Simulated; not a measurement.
# Pd2Cr4Se8, PBE: a self-consistent calculation at fixed positions

Program: an electronic-structure code (development build), plane waves with its own PAW datasets. The cell is a known structure type with other elements put in, then strained and with its atoms displaced. It was generated, and needn't be a real material.

## Input

Lengths are in Å, energies in eV and positions fractional. Keys for the starting density, mixing and convergence are left out.

```yaml
crystal:
  lattice:
    - [-0.011736, 5.235959, 5.222687]
    - [5.106893, 0.005255, 5.205696]
    - [5.096126, 5.208202, 0.016022]
  atoms:
    - { symbol: Pd, position: [0.031879, 0.989209, 0.987641] }
    - { symbol: Pd, position: [0.232746, 0.234295, 0.295387] }
    - { symbol: Cr, position: [0.637486, 0.601963, 0.646684] }
    - { symbol: Cr, position: [0.114919, 0.626088, 0.669806] }
    - { symbol: Cr, position: [0.637688, 0.579054, 0.138832] }
    - { symbol: Cr, position: [0.654463, 0.105678, 0.623625] }
    - { symbol: Se, position: [0.359373, 0.39718, 0.390207] }
    - { symbol: Se, position: [0.381483, 0.835349, 0.914513] }
    - { symbol: Se, position: [0.393844, 0.388376, 0.828115] }
    - { symbol: Se, position: [0.860273, 0.448386, 0.812599] }
    - { symbol: Se, position: [0.834466, 0.371558, 0.414208] }
    - { symbol: Se, position: [0.870674, 0.858396, 0.838501] }
    - { symbol: Se, position: [0.39109, 0.817037, 0.407058] }
    - { symbol: Se, position: [0.860527, 0.861044, 0.419436] }
kpoints:
  mp_grid: { grid: [3, 3, 3], shift: [0.5, 0.5, 0.0] }
magnetization:
  spin_polarized: false
scf:
  occupations: { method: fermi_dirac }
  lower_state_search: "off"
hamiltonian:
  pseudopotentials: { kind: paw }
  xc: pbe
basis:
  ecutwfc: 420
```

## Result

- Free energy: -71208.8814 eV per cell, -5086.3487 eV per atom (its zero depends on the PAW datasets)
- Energy extrapolated to zero smearing: -71208.5585 eV per cell
- Valence electrons: 220
- k-points at the start of the run: 14
- Spin: not polarised

Electrons near each atom are the smooth valence density's integral over a sphere (radii in Å: Pd 1.40, Cr 1.40, Se 1.40). The spheres may overlap, only waves up to 11 Å⁻¹ are summed, and the values aren't ionic charges.

| Atom | Electrons |
|---|---|
| Pd 1 | 17.48 |
| Pd 2 | 17.40 |
| Cr 3 | 13.99 |
| Cr 4 | 14.02 |
| Cr 5 | 13.40 |
| Cr 6 | 13.64 |
| Se 7 | 15.16 |
| Se 8 | 15.37 |
| Se 9 | 15.18 |
| Se 10 | 15.50 |
| Se 11 | 15.30 |
| Se 12 | 15.45 |
| Se 13 | 15.12 |
| Se 14 | 15.16 |

Long-wave Fourier components of the smooth valence density, as its integral over the cell times exp(-iG·r), in electrons:

| h k l | d, Å | Re | Im |
|---|---|---|---|
| 1 0 0 | 5.999 | -3.03 | 7.89 |
| 1 1 1 | 5.981 | -8.29 | -10.0 |
| 0 1 0 | 5.974 | -16.8 | 14.4 |
| 0 0 1 | 5.957 | -18.7 | 19.9 |
| 1 0 1 | 5.219 | -9.82 | -0.85 |
| 1 1 0 | 5.206 | 7.89 | -3.36 |
| 0 1 1 | 5.107 | -3.86 | 4.45 |
| 2 1 1 | 3.698 | 27.5 | -7.89 |
| 0 1 -1 | 3.674 | 31.3 | 15.4 |
| 1 -1 0 | 3.658 | 29.2 | -5.85 |
| 1 0 -1 | 3.646 | 27.9 | -14.0 |
| 1 2 1 | 3.646 | 29.0 | 1.77 |
| 1 1 2 | 3.643 | 26.7 | -15.1 |
| 2 0 1 | 3.150 | 24.8 | 10.8 |

This state isn't known to be the ground state.
